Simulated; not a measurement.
# Br6C2H2Rh, a composed functional: a self-consistent calculation at fixed positions

Program: an electronic-structure code (development build), plane waves with its own PAW datasets. The cell is a crystal's, with a point defect. It was generated, and needn't be a real material.

## Input

Lengths are in Å, energies in eV and positions fractional. Keys for the starting density, mixing and convergence are left out.

```yaml
crystal:
  lattice:
    - [6.740233, -0.057819, -0.016058]
    - [-3.420189, 5.58903, 0.048142]
    - [-0.018193, 0.052477, 7.280423]
  atoms:
    - { symbol: Br, position: [0.689983, 0.634521, 0.006189] }
    - { symbol: Br, position: [0.082966, 0.706639, 0.502119] }
    - { symbol: Br, position: [0.36429, 0.041731, 0.990278] }
    - { symbol: Br, position: [0.333159, 0.389011, 0.509821] }
    - { symbol: Br, position: [0.931384, 0.308937, 0.002562] }
    - { symbol: Br, position: [0.608585, 0.925825, 0.491244] }
    - { symbol: C, position: [0.660796, 0.344331, 0.063488] }
    - { symbol: C, position: [0.34481, 0.670934, 0.594636] }
    - { symbol: H, position: [0.685874, 0.35151, 0.237452] }
    - { symbol: H, position: [0.353048, 0.674767, 0.731326] }
    - { symbol: Rh, position: [0.607169, 0.313267, 0.720318] }
kpoints:
  mp_grid: { grid: [3, 3, 3], shift: [0.5, 0.0, 0.0] }
magnetization:
  spin_polarized: false
scf:
  occupations: { method: fermi_dirac, width: 0.0258 }
  lower_state_search: "off"
hamiltonian:
  pseudopotentials: { kind: paw }
  xc:
    exchange: { pbe: { weight: 1.0, kappa: 0.683, mu: 0.2458 } }
    correlation: lyp
basis:
  ecutwfc: 420
```

## Result

- Free energy: -23711.5631 eV per cell, -2155.5966 eV per atom (its zero depends on the PAW datasets)
- Energy extrapolated to zero smearing: -23711.5421 eV per cell
- Valence electrons: 69
- k-points at the start of the run: 14
- Spin: not polarised

Electrons near each atom are the smooth valence density's integral over a sphere (radii in Å: Br 1.40, C 1.06, H 0.66, Rh 1.40). The spheres may overlap, only waves up to 11 Å⁻¹ are summed, and the values aren't ionic charges.

| Atom | Electrons |
|---|---|
| Br 1 | 6.27 |
| Br 2 | 6.08 |
| Br 3 | 6.15 |
| Br 4 | 6.22 |
| Br 5 | 6.10 |
| Br 6 | 6.30 |
| C 7 | 3.91 |
| C 8 | 4.24 |
| H 9 | 0.69 |
| H 10 | 1.00 |
| Rh 11 | 16.00 |

Long-wave Fourier components of the smooth valence density, as its integral over the cell times exp(-iG·r), in electrons:

| h k l | d, Å | Re | Im |
|---|---|---|---|
| 0 0 1 | 7.280 | -2.58 | 16.1 |
| 1 -1 0 | 5.809 | -9.97 | -14.3 |
| 1 0 0 | 5.719 | -18.8 | 8.61 |
| 0 1 0 | 5.559 | -11.0 | -11.6 |
| 1 -1 -1 | 4.566 | -9.00 | -3.74 |
| 1 -1 1 | 4.515 | 10.1 | -11.3 |
| 1 0 1 | 4.505 | -0.60 | -1.94 |
| 1 0 -1 | 4.490 | 7.16 | 20.1 |
| 0 1 1 | 4.449 | 10.0 | -13.1 |
| 0 1 -1 | 4.388 | -8.02 | -2.59 |
| 0 0 2 | 3.640 | 12.1 | -9.47 |
| 2 -1 0 | 3.370 | 6.32 | 6.89 |
| 1 -2 0 | 3.272 | 8.25 | 1.24 |
| 1 1 0 | 3.224 | 9.18 | 3.94 |

This state isn't known to be the ground state.
